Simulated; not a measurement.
# Li2Br4Rb2, r2SCAN: a self-consistent calculation at fixed positions

Program: an electronic-structure code (development build), plane waves with its own PAW datasets. The cell is disordered. It was generated, and needn't be a real material.

## Input

Lengths are in Å, energies in eV and positions fractional. Keys for the starting density, mixing and convergence are left out.

```yaml
crystal:
  lattice:
    - [7.115197, 0.937007, -0.188308]
    - [-1.329966, 6.089228, -0.041456]
    - [-1.481083, -0.722726, 5.84083]
  atoms:
    - { symbol: Li, position: [0.890326, 0.304143, 0.694254] }
    - { symbol: Li, position: [0.594139, 0.569906, 0.767146] }
    - { symbol: Br, position: [0.577263, 0.021032, 0.743852] }
    - { symbol: Br, position: [0.176067, 0.047751, 0.609779] }
    - { symbol: Br, position: [0.922266, 0.270916, 0.174775] }
    - { symbol: Br, position: [0.737893, 0.913234, 0.381818] }
    - { symbol: Rb, position: [0.457381, 0.32399, 0.203649] }
    - { symbol: Rb, position: [0.072994, 0.777603, 0.060754] }
kpoints:
  mp_grid: { grid: [3, 3, 3], shift: [0.5, 0.5, 0.0] }
magnetization:
  spin_polarized: false
scf:
  occupations: { method: fermi_dirac }
  lower_state_search: "off"
hamiltonian:
  pseudopotentials: { kind: paw }
  xc: r2scan
basis:
  ecutwfc: 500
```

## Result

- Free energy: -18144.5935 eV per cell, -2268.0742 eV per atom (its zero depends on the PAW datasets)
- Energy extrapolated to zero smearing: -18144.5672 eV per cell
- Valence electrons: 52
- k-points at the start of the run: 14
- Spin: not polarised

Electrons near each atom are the smooth valence density's integral over a sphere (radii in Å: Li 1.40, Br 1.40, Rb 1.40). The spheres may overlap, only waves up to 11 Å⁻¹ are summed, and the values aren't ionic charges.

| Atom | Electrons |
|---|---|
| Li 1 | 2.35 |
| Li 2 | 2.20 |
| Br 3 | 6.15 |
| Br 4 | 6.14 |
| Br 5 | 6.09 |
| Br 6 | 6.12 |
| Rb 7 | 7.45 |
| Rb 8 | 7.45 |

Long-wave Fourier components of the smooth valence density, as its integral over the cell times exp(-iG·r), in electrons:

| h k l | d, Å | Re | Im |
|---|---|---|---|
| 1 0 0 | 6.846 | 1.73 | 4.11 |
| 0 1 0 | 6.181 | 11.0 | -5.86 |
| 0 0 1 | 5.793 | 1.69 | -4.42 |
| 1 0 -1 | 5.235 | 2.47 | 0.80 |
| 1 -1 0 | 4.857 | 0.76 | -3.12 |
| 0 1 -1 | 4.452 | -4.00 | -3.65 |
| 1 1 0 | 4.358 | 1.95 | 4.26 |
| 0 1 1 | 4.033 | -8.77 | 6.58 |
| 1 1 -1 | 4.007 | -3.94 | 8.09 |
| 1 -1 -1 | 3.982 | -4.10 | -1.55 |
| 1 0 1 | 3.899 | 3.52 | -4.79 |
| 1 -1 1 | 3.507 | -4.38 | -8.27 |
| 2 0 0 | 3.423 | 6.51 | -4.89 |
| 2 0 -1 | 3.413 | 1.02 | 3.29 |

This state isn't known to be the ground state.
